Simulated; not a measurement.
# Sn4Pt2TbCd2Sb2, PBE: a self-consistent calculation at fixed positions

Program: an electronic-structure code (development build), plane waves with its own PAW datasets. The cell is a stack of two films. It was generated, and needn't be a real material.

## Input

Lengths are in Å, energies in eV and positions fractional. Keys for the starting density, mixing and convergence are left out.

```yaml
crystal:
  lattice:
    - [4.52782, -0.007059, 0.008623]
    - [2.257795, 3.949811, 0.057343]
    - [0.028918, 0.205365, 15.149875]
  atoms:
    - { symbol: Sn, position: [0.349009, 0.841121, 0.167405] }
    - { symbol: Sn, position: [0.654584, 0.173428, 0.41122] }
    - { symbol: Sn, position: [0.663857, 0.169814, 0.055929] }
    - { symbol: Sn, position: [0.00088, 0.473428, 0.29485] }
    - { symbol: Pt, position: [0.017306, 0.491996, 0.107397] }
    - { symbol: Pt, position: [0.390585, 0.793495, 0.351113] }
    - { symbol: Tb, position: [0.676817, 0.10077, 0.836887] }
    - { symbol: Cd, position: [0.015743, 0.424567, 0.653575] }
    - { symbol: Cd, position: [0.35475, 0.716548, 0.513511] }
    - { symbol: Sb, position: [0.995514, 0.411296, 0.969775] }
    - { symbol: Sb, position: [0.334851, 0.752971, 0.709679] }
kpoints:
  mp_grid: { grid: [5, 5, 2], shift: [0.5, 0.0, 0.0] }
magnetization:
  spin_polarized: false
scf:
  occupations: { method: fermi_dirac }
  lower_state_search: "off"
hamiltonian:
  pseudopotentials: { kind: paw }
  xc: pbe
basis:
  ecutwfc: 420
```

## Result

- Free energy: -88558.9991 eV per cell, -8050.8181 eV per atom (its zero depends on the PAW datasets)
- Energy extrapolated to zero smearing: -88558.5086 eV per cell
- Valence electrons: 181
- k-points at the start of the run: 26
- Spin: not polarised

Electrons near each atom are the smooth valence density's integral over a sphere (radii in Å: Sn 1.40, Pt 1.40, Tb 1.40, Cd 1.40, Sb 1.40). The spheres may overlap, only waves up to 11 Å⁻¹ are summed, and the values aren't ionic charges.

| Atom | Electrons |
|---|---|
| Sn 1 | 12.35 |
| Sn 2 | 12.36 |
| Sn 3 | 12.50 |
| Sn 4 | 12.36 |
| Pt 5 | 17.63 |
| Pt 6 | 17.27 |
| Tb 7 | 16.83 |
| Cd 8 | 18.78 |
| Cd 9 | 18.85 |
| Sb 10 | 13.80 |
| Sb 11 | 13.26 |

Long-wave Fourier components of the smooth valence density, as its integral over the cell times exp(-iG·r), in electrons:

| h k l | d, Å | Re | Im |
|---|---|---|---|
| 0 0 1 | 15.146 | -2.94 | -11.5 |
| 0 0 2 | 7.573 | 1.46 | -8.03 |
| 0 0 3 | 5.049 | 14.6 | -24.3 |
| 0 1 0 | 3.952 | -19.7 | 6.44 |
| 1 0 0 | 3.934 | 1.48 | -11.8 |
| 1 1 0 | 3.924 | -2.26 | -15.3 |
| 0 1 1 | 3.850 | 11.4 | -25.3 |
| 1 0 -1 | 3.817 | 26.6 | 19.2 |
| 1 1 1 | 3.814 | -34.4 | 21.1 |
| 0 1 -1 | 3.799 | -8.52 | -29.7 |
| 1 0 1 | 3.799 | 13.0 | 26.4 |
| 0 0 4 | 3.786 | -19.0 | -4.87 |
| 1 1 -1 | 3.783 | -12.6 | 12.3 |
| 0 1 2 | 3.543 | 2.83 | 16.3 |

This state isn't known to be the ground state.
